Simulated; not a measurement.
# Sn2Zr6, PBE: a self-consistent calculation at fixed positions

Program: an electronic-structure code (development build), plane waves with its own PAW datasets. The cell matches entry 1528001 of the Crystallography Open Database, at 1.006 times its volume per atom.

## Input

Lengths are in Å, energies in eV and positions fractional. Keys for the starting density, mixing and convergence are left out.

```yaml
crystal:
  lattice:
    - [5.640242, 0.0, 0.0]
    - [0.0, 5.640242, 0.0]
    - [0.0, 0.0, 5.640242]
  atoms:
    - { symbol: Sn, position: [0.0, 0.0, 0.0] }
    - { symbol: Sn, position: [0.5, 0.5, 0.5] }
    - { symbol: Zr, position: [0.25, 0.0, 0.5] }
    - { symbol: Zr, position: [0.5, 0.75, 0.0] }
    - { symbol: Zr, position: [0.75, 0.0, 0.5] }
    - { symbol: Zr, position: [0.5, 0.25, 0.0] }
    - { symbol: Zr, position: [0.0, 0.5, 0.75] }
    - { symbol: Zr, position: [0.0, 0.5, 0.25] }
kpoints:
  mp_grid: { grid: [3, 3, 3], shift: [0.5, 0.5, 0.5] }
magnetization:
  spin_polarized: false
scf:
  occupations: { method: fermi_dirac }
  lower_state_search: "off"
hamiltonian:
  pseudopotentials: { kind: paw }
  xc: pbe
basis:
  ecutwfc: 420
```

## Result

- Free energy: -37154.6417 eV per cell, -4644.3302 eV per atom (its zero depends on the PAW datasets)
- Energy extrapolated to zero smearing: -37154.4689 eV per cell
- Valence electrons: 100
- k-points at the start of the run: 4
- Spin: not polarised

Electrons near each atom are the smooth valence density's integral over a sphere (radii in Å: Sn 1.40, Zr 1.40). The spheres may overlap, only waves up to 11 Å⁻¹ are summed, and the values aren't ionic charges.

| Atom | Electrons |
|---|---|
| Sn 1 | 12.42 |
| Sn 2 | 12.42 |
| Zr 3 | 10.11 |
| Zr 4 | 10.11 |
| Zr 5 | 10.11 |
| Zr 6 | 10.11 |
| Zr 7 | 10.11 |
| Zr 8 | 10.11 |

Long-wave Fourier components of the smooth valence density, as its integral over the cell times exp(-iG·r), in electrons:

| h k l | d, Å | Re | Im |
|---|---|---|---|
| 0 1 1 | 3.988 | 4.41 | 0.00 |
| 0 1 -1 | 3.988 | 4.41 | 0.00 |
| 1 0 1 | 3.988 | 4.41 | 0.00 |
| 1 0 -1 | 3.988 | 4.41 | 0.00 |
| 1 1 0 | 3.988 | 4.41 | 0.00 |
| 1 -1 0 | 3.988 | 4.41 | 0.00 |
| 0 0 2 | 2.820 | 26.6 | 0.00 |
| 0 2 0 | 2.820 | 26.6 | 0.00 |
| 2 0 0 | 2.820 | 26.6 | 0.00 |
| 0 1 2 | 2.522 | 18.7 | 0.00 |
| 0 1 -2 | 2.522 | 18.7 | 0.00 |
| 0 2 1 | 2.522 | -18.7 | 0.00 |
| 0 2 -1 | 2.522 | -18.7 | 0.00 |
| 1 0 2 | 2.522 | -18.7 | 0.00 |

This state isn't known to be the ground state.
